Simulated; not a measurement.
# F6CrZn, r2SCAN: a self-consistent calculation at fixed positions

Program: an electronic-structure code (development build), plane waves with its own PAW datasets. The cell is a known structure type with other elements put in, at an estimated volume. It was generated, and needn't be a real material.

## Input

Lengths are in Å, energies in eV and positions fractional. Keys for the starting density, mixing and convergence are left out.

```yaml
crystal:
  lattice:
    - [4.949966, 0.0, 0.0]
    - [-2.474983, 4.286798, 0.0]
    - [0.0, -2.857862, 4.589916]
  atoms:
    - { symbol: F, position: [0.2385, 0.857, 0.7855] }
    - { symbol: F, position: [0.9285, 0.167, 0.7855] }
    - { symbol: F, position: [0.6185, 0.547, 0.7855] }
    - { symbol: F, position: [0.7615, 0.143, 0.2145] }
    - { symbol: F, position: [0.0715, 0.833, 0.2145] }
    - { symbol: F, position: [0.3815, 0.453, 0.2145] }
    - { symbol: Cr, position: [0.0, 0.0, 0.0] }
    - { symbol: Zn, position: [0.5, 0.0, 0.5] }
kpoints:
  mp_grid: { grid: [5, 5, 4], shift: [0.0, 0.0, 0.0] }
magnetization:
  spin_polarized: false
scf:
  occupations: { method: fermi_dirac }
  lower_state_search: "off"
hamiltonian:
  pseudopotentials: { kind: paw }
  xc: r2scan
basis:
  ecutwfc: 500
```

## Result

- Free energy: -11569.0779 eV per cell, -1446.1347 eV per atom (its zero depends on the PAW datasets)
- Energy extrapolated to zero smearing: -11568.9006 eV per cell
- Valence electrons: 68
- k-points at the start of the run: 51
- Spin: not polarised

Electrons near each atom are the smooth valence density's integral over a sphere (radii in Å: F 0.96, Cr 1.40, Zn 1.40). The spheres may overlap, only waves up to 11 Å⁻¹ are summed, and the values aren't ionic charges.

| Atom | Electrons |
|---|---|
| F 1 | 6.73 |
| F 2 | 6.73 |
| F 3 | 6.73 |
| F 4 | 6.73 |
| F 5 | 6.73 |
| F 6 | 6.73 |
| Cr 7 | 15.24 |
| Zn 8 | 10.91 |

Long-wave Fourier components of the smooth valence density, as its integral over the cell times exp(-iG·r), in electrons:

| h k l | d, Å | Re | Im |
|---|---|---|---|
| 0 0 1 | 4.590 | 9.79 | 0.00 |
| 1 0 0 | 4.093 | 4.15 | 0.00 |
| 1 -1 0 | 4.093 | 4.15 | 0.00 |
| 0 1 -1 | 4.093 | 4.15 | 0.00 |
| 0 1 0 | 3.639 | 21.0 | 0.00 |
| 1 0 -1 | 3.639 | 21.0 | 0.00 |
| 1 -1 1 | 3.639 | 21.0 | 0.00 |
| 1 0 1 | 2.684 | 15.7 | 0.00 |
| 1 -1 -1 | 2.684 | 15.7 | 0.00 |
| 0 1 -2 | 2.684 | 15.7 | 0.00 |
| 1 1 -1 | 2.475 | 1.33 | 0.00 |
| 1 -2 1 | 2.475 | 1.33 | 0.00 |
| 2 -1 0 | 2.475 | 1.33 | 0.00 |
| 0 1 1 | 2.317 | -1.24 | 0.00 |

This state isn't known to be the ground state.
